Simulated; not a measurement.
# EuOs, PBE: a self-consistent calculation at fixed positions

Program: an electronic-structure code (development build), plane waves with its own PAW datasets. The cell is a known structure type with other elements put in, then strained and with its atoms displaced. It was generated, and needn't be a real material.

## Input

Lengths are in Å, energies in eV and positions fractional. Keys for the starting density, mixing and convergence are left out.

```yaml
crystal:
  lattice:
    - [3.812896, 0.075738, 0.066526]
    - [0.075738, 3.760416, 0.013496]
    - [0.066526, 0.013496, 3.686208]
  atoms:
    - { symbol: Eu, position: [0.535666, 0.516714, 0.562279] }
    - { symbol: Os, position: [0.955791, 0.040897, 0.954428] }
kpoints:
  mp_grid: { grid: [5, 5, 5], shift: [0.5, 0.0, 0.5] }
magnetization:
  spin_polarized: false
scf:
  occupations: { method: fermi_dirac }
  lower_state_search: "off"
hamiltonian:
  pseudopotentials: { kind: paw }
  xc: pbe
basis:
  ecutwfc: 420
```

## Result

- Free energy: -20143.1451 eV per cell, -10071.5725 eV per atom (its zero depends on the PAW datasets)
- Energy extrapolated to zero smearing: -20142.7647 eV per cell
- Valence electrons: 33
- k-points at the start of the run: 63
- Spin: not polarised

Electrons near each atom are the smooth valence density's integral over a sphere (radii in Å: Eu 1.40, Os 1.40). The spheres may overlap, only waves up to 11 Å⁻¹ are summed, and the values aren't ionic charges.

| Atom | Electrons |
|---|---|
| Eu 1 | 14.77 |
| Os 2 | 14.48 |

Long-wave Fourier components of the smooth valence density, as its integral over the cell times exp(-iG·r), in electrons:

| h k l | d, Å | Re | Im |
|---|---|---|---|
| 1 0 0 | 3.809 | -0.52 | 5.70 |
| 0 1 0 | 3.758 | -0.70 | -1.64 |
| 0 0 1 | 3.684 | 0.01 | 7.47 |
| 1 1 0 | 2.730 | 16.4 | -2.65 |
| 1 0 1 | 2.696 | 13.8 | -0.66 |
| 0 1 1 | 2.639 | 15.2 | -3.79 |
| 1 -1 0 | 2.623 | 14.9 | 2.95 |
| 0 1 -1 | 2.623 | 14.6 | -1.65 |
| 1 0 -1 | 2.603 | 15.9 | 1.33 |
| 1 1 1 | 2.225 | 0.62 | 6.40 |
| 1 1 -1 | 2.163 | -0.99 | -1.95 |
| 1 -1 1 | 2.158 | -1.86 | 7.45 |
| 1 -1 -1 | 2.117 | -0.74 | -0.35 |
| 2 0 0 | 1.904 | 8.75 | 0.09 |

This state isn't known to be the ground state.
